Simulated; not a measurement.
# Sr2CrN2, PBE with spin-orbit coupling: a self-consistent calculation at fixed positions

Program: an electronic-structure code (development build), plane waves with its own PAW datasets. The cell is a known structure type with other elements put in, at an estimated volume. It was generated, and needn't be a real material.

## Input

Lengths are in Å, energies in eV and positions fractional. Keys for the starting density, mixing and convergence are left out.

```yaml
crystal:
  lattice:
    - [0.0, 3.853132, 0.0]
    - [3.853132, 0.0, 0.0]
    - [1.926566, 1.926566, -6.461349]
  atoms:
    - { symbol: Sr, position: [0.3409, 0.3409, 0.3182] }
    - { symbol: Sr, position: [0.6591, 0.6591, 0.6818] }
    - { symbol: Cr, position: [0.0, 0.0, 0.0], spin: 3, spin_axis: [0.27474, 0.27474, -0.92143] }
    - { symbol: "N", position: [0.1449, 0.1449, 0.7102] }
    - { symbol: "N", position: [0.8551, 0.8551, 0.2898] }
kpoints:
  mp_grid: { grid: [5, 5, 3], shift: [0.5, 0.5, 0.0] }
magnetization:
  noncollinear: true
  spin_orbit: true
scf:
  occupations: { method: fermi_dirac }
hamiltonian:
  pseudopotentials: { kind: paw_fr }
  xc: pbe
basis:
  ecutwfc: 420
```

## Result

- Free energy: -11238.0050 eV per cell, -2247.6010 eV per atom (its zero depends on the PAW datasets)
- Energy extrapolated to zero smearing: -11237.9721 eV per cell
- Valence electrons: 44
- k-points at the start of the run: 24
- Spin: spinor wavefunctions
- Total spin moment of the cell: about (1.6, 1.6, 0.0) μB

Electrons near each atom are the smooth valence density's integral over a sphere (radii in Å: Sr 1.40, Cr 1.40, N 1.02). The spheres may overlap, only waves up to 11 Å⁻¹ are summed, and the values aren't ionic charges. The spin moments are the program's own, under a smooth weight round each atom that overlaps its neighbours', so an atom can show some of a neighbour's spin and they needn't add up to the total.

| Atom | Electrons | Spin moment (x, y, z), μB |
|---|---|---|
| Sr 1 | 8.13 | 0.00, 0.00, 0.00 |
| Sr 2 | 8.13 | 0.00, 0.00, 0.00 |
| Cr 3 | 13.68 | 1.50, 1.50, -0.01 |
| N 4 | 4.78 | -0.02, -0.02, 0.00 |
| N 5 | 4.78 | -0.02, -0.02, 0.00 |

Long-wave Fourier components of the smooth valence density, as its integral over the cell times exp(-iG·r), in electrons:

| h k l | d, Å | Re | Im |
|---|---|---|---|
| 0 0 1 | 6.461 | 3.56 | 0.00 |
| 0 1 0 | 3.692 | 9.20 | 0.00 |
| 0 1 1 | 3.692 | 9.20 | 0.00 |
| 1 0 0 | 3.692 | 9.20 | 0.00 |
| 1 0 1 | 3.692 | 9.20 | 0.00 |
| 0 0 2 | 3.231 | -3.47 | 0.00 |
| 0 1 2 | 2.872 | 11.6 | 0.00 |
| 0 1 -1 | 2.872 | 11.6 | 0.00 |
| 1 0 2 | 2.872 | 11.6 | 0.00 |
| 1 0 -1 | 2.872 | 11.6 | 0.00 |
| 1 1 1 | 2.725 | 23.3 | 0.00 |
| 1 -1 0 | 2.725 | 23.3 | 0.00 |
| 1 1 0 | 2.510 | 3.55 | 0.00 |
| 1 1 2 | 2.510 | 3.55 | 0.00 |

This state isn't known to be the ground state.
